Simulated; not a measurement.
# Ir3Nd, PBE0: a self-consistent calculation at fixed positions

Program: an electronic-structure code (development build), plane waves with its own PAW datasets. The cell is a known structure type with other elements put in, at an estimated volume. It was generated, and needn't be a real material.

## Input

Lengths are in Å, energies in eV and positions fractional. Keys for the starting density, mixing and convergence are left out.

```yaml
crystal:
  lattice:
    - [4.16117384, 0.0, 0.0]
    - [0.0, 4.16117384, 0.0]
    - [0.0, 0.0, 4.16117384]
  atoms:
    - { symbol: Ir, position: [0.0, 0.5, 0.5], spin: 1.0 }
    - { symbol: Ir, position: [0.5, 0.0, 0.5], spin: -1.0 }
    - { symbol: Ir, position: [0.5, 0.5, 0.0], spin: 1.0 }
    - { symbol: Nd, position: [0.0, 0.0, 0.0], spin: -3.0 }
kpoints:
  mp_grid: { grid: [4, 4, 4], shift: [0, 0, 0] }
magnetization:
  spin_polarized: true
scf:
  occupations: { method: cold, width: 0.0463 }
hamiltonian:
  pseudopotentials: { kind: paw }
  xc: pbe0
basis:
  ecutwfc: 420
```

## Result

- Free energy: -43135.9772 eV per cell, -10783.9943 eV per atom (its zero depends on the PAW datasets)
- Energy extrapolated to zero smearing: -43135.9772 eV per cell
- Valence electrons: 65
- k-points at the start of the run: 18
- Spin: collinear
- Total spin moment of the cell: about -2.7 μB

Electrons near each atom are the smooth valence density's integral over a sphere (radii in Å: Ir 1.40, Nd 1.40). The spheres may overlap, only waves up to 11 Å⁻¹ are summed, and the values aren't ionic charges. The spin moments are the program's own, from other spheres that don't overlap.

| Atom | Electrons | Spin moment, μB |
|---|---|---|
| Ir 1 | 15.88 | 0.12 |
| Ir 2 | 15.87 | 0.14 |
| Ir 3 | 15.87 | 0.14 |
| Nd 4 | 11.76 | -3.00 |

Long-wave Fourier components of the smooth valence density, as the integral over the cell of the density times exp(-iG·r), in electrons:

| h k l | d, Å | Re | Im |
|---|---|---|---|
| 0 0 1 | 4.161 | -3.60 | 0.00 |
| 0 1 0 | 4.161 | -3.61 | 0.00 |
| 1 0 0 | 4.161 | -3.60 | 0.00 |
| 0 1 1 | 2.942 | -3.41 | 0.00 |
| 0 1 -1 | 2.942 | -3.39 | 0.00 |
| 1 0 1 | 2.942 | -3.40 | 0.00 |
| 1 0 -1 | 2.942 | -3.39 | 0.00 |
| 1 1 0 | 2.942 | -3.40 | 0.00 |
| 1 -1 0 | 2.942 | -3.39 | 0.00 |
| 1 1 1 | 2.402 | 27.4 | 0.00 |
| 1 1 -1 | 2.402 | 27.5 | 0.00 |
| 1 -1 1 | 2.402 | 27.5 | 0.00 |
| 1 -1 -1 | 2.402 | 27.4 | 0.00 |
| 0 0 2 | 2.081 | 21.7 | 0.00 |

This state isn't known to be the ground state. A hybrid can settle in a wrong state on a partly filled d or f shell, so these values are doubtful.
